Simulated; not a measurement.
# S8Rb2Cu4Ta2, r2SCAN +U: a self-consistent calculation at fixed positions

Program: an electronic-structure code (development build), plane waves with its own PAW datasets. The cell is a known structure type with other elements put in, at an estimated volume. It was generated, and needn't be a real material.

## Input

Lengths are in Å, energies in eV and positions fractional. Keys for the starting density, mixing and convergence are left out.

```yaml
crystal:
  lattice:
    - [5.489031, 0.0, 0.0]
    - [2.744516, -9.23167, 0.0]
    - [0.0, 0.0, -7.430501]
  atoms:
    - { symbol: S, position: [0.50617, 0.58206, 0.75] }
    - { symbol: S, position: [0.08823, 0.41794, 0.25] }
    - { symbol: Rb, position: [0.11458, 0.36584, 0.75] }
    - { symbol: Rb, position: [0.48042, 0.63416, 0.25] }
    - { symbol: Cu, position: [0.5649, 0.0, 0.0] }
    - { symbol: Cu, position: [0.5649, 0.0, 0.5] }
    - { symbol: Cu, position: [0.14978, 0.78764, 0.75] }
    - { symbol: Cu, position: [0.93742, 0.21236, 0.25] }
    - { symbol: Ta, position: [0.653, 0.78288, 0.75] }
    - { symbol: Ta, position: [0.43588, 0.21712, 0.25] }
    - { symbol: S, position: [0.89768, 0.78426, 0.00446] }
    - { symbol: S, position: [0.89768, 0.78426, 0.49554] }
    - { symbol: S, position: [0.68194, 0.21574, 0.99554] }
    - { symbol: S, position: [0.68194, 0.21574, 0.50446] }
    - { symbol: S, position: [0.30342, 0.99216, 0.75] }
    - { symbol: S, position: [0.29558, 0.00784, 0.25] }
kpoints:
  mp_grid: { grid: [4, 2, 3], shift: [0.0, 0.5, 0.0] }
magnetization:
  spin_polarized: false
scf:
  occupations: { method: fermi_dirac }
  lower_state_search: "off"
hamiltonian:
  pseudopotentials: { kind: paw }
  xc: r2scan
  hubbard:
    projectors: all-electron-ortho-atomic
    sites: [{ species: Cu, l: d, u_eff: 1.66 }]
basis:
  ecutwfc: 500
```

## Result

- Free energy: -60231.5465 eV per cell, -3764.4717 eV per atom (its zero depends on the PAW datasets)
- Energy extrapolated to zero smearing: -60231.5465 eV per cell
- Valence electrons: 168
- k-points at the start of the run: 8
- Spin: not polarised

Electrons near each atom are the smooth valence density's integral over a sphere (radii in Å: S 1.32, Rb 1.40, Cu 1.40, Ta 1.40). The spheres may overlap, only waves up to 11 Å⁻¹ are summed, and the values aren't ionic charges.

| Atom | Electrons |
|---|---|
| S 1 | 5.42 |
| S 2 | 5.42 |
| Rb 3 | 7.44 |
| Rb 4 | 7.44 |
| Cu 5 | 18.82 |
| Cu 6 | 18.82 |
| Cu 7 | 18.81 |
| Cu 8 | 18.81 |
| Ta 9 | 11.49 |
| Ta 10 | 11.49 |
| S 11 | 5.45 |
| S 12 | 5.45 |
| S 13 | 5.45 |
| S 14 | 5.45 |
| S 15 | 5.48 |
| S 16 | 5.48 |

Eigenvalues of the Hubbard occupation matrices (for one spin):

- Cu 5 3d: 0.95 0.96 0.99 0.99 0.99
- Cu 6 3d: 0.95 0.96 0.99 0.99 0.99
- Cu 7 3d: 0.95 0.96 0.98 0.99 0.99
- Cu 8 3d: 0.95 0.96 0.98 0.99 0.99

Long-wave Fourier components of the smooth valence density, as its integral over the cell times exp(-iG·r), in electrons:

| h k l | d, Å | Re | Im |
|---|---|---|---|
| 0 1 0 | 9.232 | 45.6 | 0.00 |
| 0 1 1 | 5.788 | -48.9 | 0.00 |
| 0 1 -1 | 5.788 | 48.9 | 0.00 |
| 1 0 0 | 5.261 | -22.1 | 8.41 |
| 1 1 0 | 5.261 | -22.1 | 8.41 |
| 0 2 0 | 4.616 | -17.4 | 0.00 |
| 1 0 1 | 4.294 | 9.49 | -0.25 |
| 1 0 -1 | 4.294 | -9.49 | 0.25 |
| 1 1 1 | 4.294 | -9.49 | 0.25 |
| 1 1 -1 | 4.294 | 9.49 | -0.25 |
| 1 -1 0 | 4.096 | -34.6 | 15.9 |
| 1 2 0 | 4.096 | -34.6 | 15.9 |
| 0 2 1 | 3.921 | -26.4 | 0.00 |
| 0 2 -1 | 3.921 | 26.4 | 0.00 |

This state isn't known to be the ground state.
